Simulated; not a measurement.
# Cu2Ga2Se4, PBE with spin-orbit coupling: a self-consistent calculation at fixed positions

Program: an electronic-structure code (development build), plane waves with its own PAW datasets. The cell matches entry 1563485 of the Crystallography Open Database, at 1.019 times its volume per atom.

## Input

Lengths are in Å, energies in eV and positions fractional. Keys for the starting density, mixing and convergence are left out.

```yaml
crystal:
  lattice:
    - [0.0, 5.65368, 0.0]
    - [5.65368, 0.0, 0.0]
    - [2.82684, 2.82684, -5.546927]
  atoms:
    - { symbol: Cu, position: [0.0, 0.0, 0.0], spin: 1, spin_axis: [0.41344, 0.41344, -0.81126] }
    - { symbol: Cu, position: [0.75, 0.25, 0.5], spin: 1, spin_axis: [0.41344, 0.41344, -0.81126] }
    - { symbol: Ga, position: [0.5, 0.5, 0.0] }
    - { symbol: Ga, position: [0.25, 0.75, 0.5] }
    - { symbol: Se, position: [0.375, 0.37562, 0.75] }
    - { symbol: Se, position: [0.62438, 0.125, 0.25] }
    - { symbol: Se, position: [0.875, 0.87438, 0.75] }
    - { symbol: Se, position: [0.12562, 0.625, 0.25] }
kpoints:
  mp_grid: { grid: [4, 4, 3], shift: [0.5, 0.5, 0.5] }
magnetization:
  noncollinear: true
  spin_orbit: true
scf:
  occupations: { method: fermi_dirac }
hamiltonian:
  pseudopotentials: { kind: paw_fr }
  xc: pbe
basis:
  ecutwfc: 420
```

## Result

- Free energy: -42698.0331 eV per cell, -5337.2541 eV per atom (its zero depends on the PAW datasets)
- Energy extrapolated to zero smearing: -42698.0326 eV per cell
- Valence electrons: 128
- k-points at the start of the run: 26
- Spin: spinor wavefunctions, with every site's spin moment under 0.01 μB

Electrons near each atom are the smooth valence density's integral over a sphere (radii in Å: Cu 1.40, Ga 1.40, Se 1.40). The spheres may overlap, only waves up to 11 Å⁻¹ are summed, and the values aren't ionic charges.

| Atom | Electrons |
|---|---|
| Cu 1 | 18.52 |
| Cu 2 | 18.52 |
| Ga 3 | 12.07 |
| Ga 4 | 12.07 |
| Se 5 | 15.12 |
| Se 6 | 15.12 |
| Se 7 | 15.12 |
| Se 8 | 15.12 |

Long-wave Fourier components of the smooth valence density, as its integral over the cell times exp(-iG·r), in electrons:

| h k l | d, Å | Re | Im |
|---|---|---|---|
| 0 1 0 | 5.037 | 5.96 | -5.97 |
| 0 1 1 | 5.037 | 5.97 | 5.97 |
| 1 0 0 | 5.037 | 5.97 | 5.96 |
| 1 0 1 | 5.037 | 5.97 | -5.97 |
| 1 1 0 | 3.243 | 48.9 | 45.7 |
| 1 1 2 | 3.243 | 48.9 | -45.7 |
| 1 -1 1 | 3.243 | 48.9 | 45.7 |
| 1 -1 -1 | 3.243 | 48.9 | -45.7 |
| 0 1 2 | 3.095 | 5.73 | -5.73 |
| 0 1 -1 | 3.095 | 5.73 | 5.73 |
| 1 0 2 | 3.095 | 5.73 | 5.73 |
| 1 0 -1 | 3.095 | 5.73 | -5.73 |
| 0 2 1 | 2.827 | 4.03 | 0.00 |
| 2 0 1 | 2.827 | 4.03 | 0.00 |

This state isn't known to be the ground state.
